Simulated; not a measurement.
# Li5O5Pb, r2SCAN: a self-consistent calculation at fixed positions

Program: an electronic-structure code (development build), plane waves with its own PAW datasets. The cell is a known structure type with other elements put in, at an estimated volume. It was generated, and needn't be a real material.

## Input

Lengths are in Å, energies in eV and positions fractional. Keys for the starting density, mixing and convergence are left out.

```yaml
crystal:
  lattice:
    - [0.0, 4.056553, 0.0]
    - [4.950542, -2.028276, 0.0]
    - [1.92392, 0.0, -5.574838]
  atoms:
    - { symbol: Li, position: [0.307, 0.614, 0.853] }
    - { symbol: Li, position: [0.693, 0.386, 0.147] }
    - { symbol: O, position: [0.1426, 0.2852, 0.1736] }
    - { symbol: O, position: [0.8574, 0.7148, 0.8264] }
    - { symbol: Pb, position: [0.0, 0.0, 0.0] }
    - { symbol: O, position: [0.1576, 0.3152, 0.686] }
    - { symbol: O, position: [0.8424, 0.6848, 0.314] }
    - { symbol: Li, position: [0.0, 0.0, 0.5] }
    - { symbol: Li, position: [0.286, 0.572, 0.346] }
    - { symbol: Li, position: [0.714, 0.428, 0.654] }
    - { symbol: O, position: [0.5, 0.0, 0.0] }
kpoints:
  mp_grid: { grid: [5, 4, 3], shift: [0.5, 0.5, 0.0] }
magnetization:
  spin_polarized: false
scf:
  occupations: { method: cold, width: 0.2825 }
  lower_state_search: "off"
hamiltonian:
  pseudopotentials: { kind: paw }
  xc: r2scan
basis:
  ecutwfc: 500
```

## Result

- Free energy: -15792.9779 eV per cell, -1435.7253 eV per atom (its zero depends on the PAW datasets)
- Energy extrapolated to zero smearing: -15792.9973 eV per cell
- Valence electrons: 59
- k-points at the start of the run: 30
- Spin: not polarised

Electrons near each atom are the smooth valence density's integral over a sphere (radii in Å: Li 1.40, O 0.95, Pb 1.40). The spheres may overlap, only waves up to 11 Å⁻¹ are summed, and the values aren't ionic charges.

| Atom | Electrons |
|---|---|
| Li 1 | 3.37 |
| Li 2 | 3.37 |
| O 3 | 5.75 |
| O 4 | 5.75 |
| Pb 5 | 12.94 |
| O 6 | 5.73 |
| O 7 | 5.73 |
| Li 8 | 3.26 |
| Li 9 | 3.35 |
| Li 10 | 3.35 |
| O 11 | 5.78 |

Long-wave Fourier components of the smooth valence density, as its integral over the cell times exp(-iG·r), in electrons:

| h k l | d, Å | Re | Im |
|---|---|---|---|
| 0 0 1 | 5.575 | 15.4 | 0.00 |
| 0 1 0 | 4.680 | 3.52 | 0.00 |
| 0 1 1 | 4.351 | 12.9 | 0.00 |
| 1 0 0 | 3.722 | 15.6 | 0.00 |
| 1 -1 0 | 3.722 | 15.6 | 0.00 |
| 1 0 1 | 3.300 | 2.05 | 0.00 |
| 1 -1 -1 | 3.300 | 2.05 | 0.00 |
| 0 1 -1 | 3.118 | 12.0 | 0.00 |
| 1 0 -1 | 2.925 | 0.62 | 0.00 |
| 1 -1 1 | 2.925 | 0.61 | 0.00 |
| 0 1 2 | 2.836 | 1.88 | 0.00 |
| 0 0 2 | 2.787 | -0.43 | 0.00 |
| 1 -2 -1 | 2.514 | -0.26 | 0.00 |
| 1 1 1 | 2.514 | -0.26 | 0.00 |

This state isn't known to be the ground state.
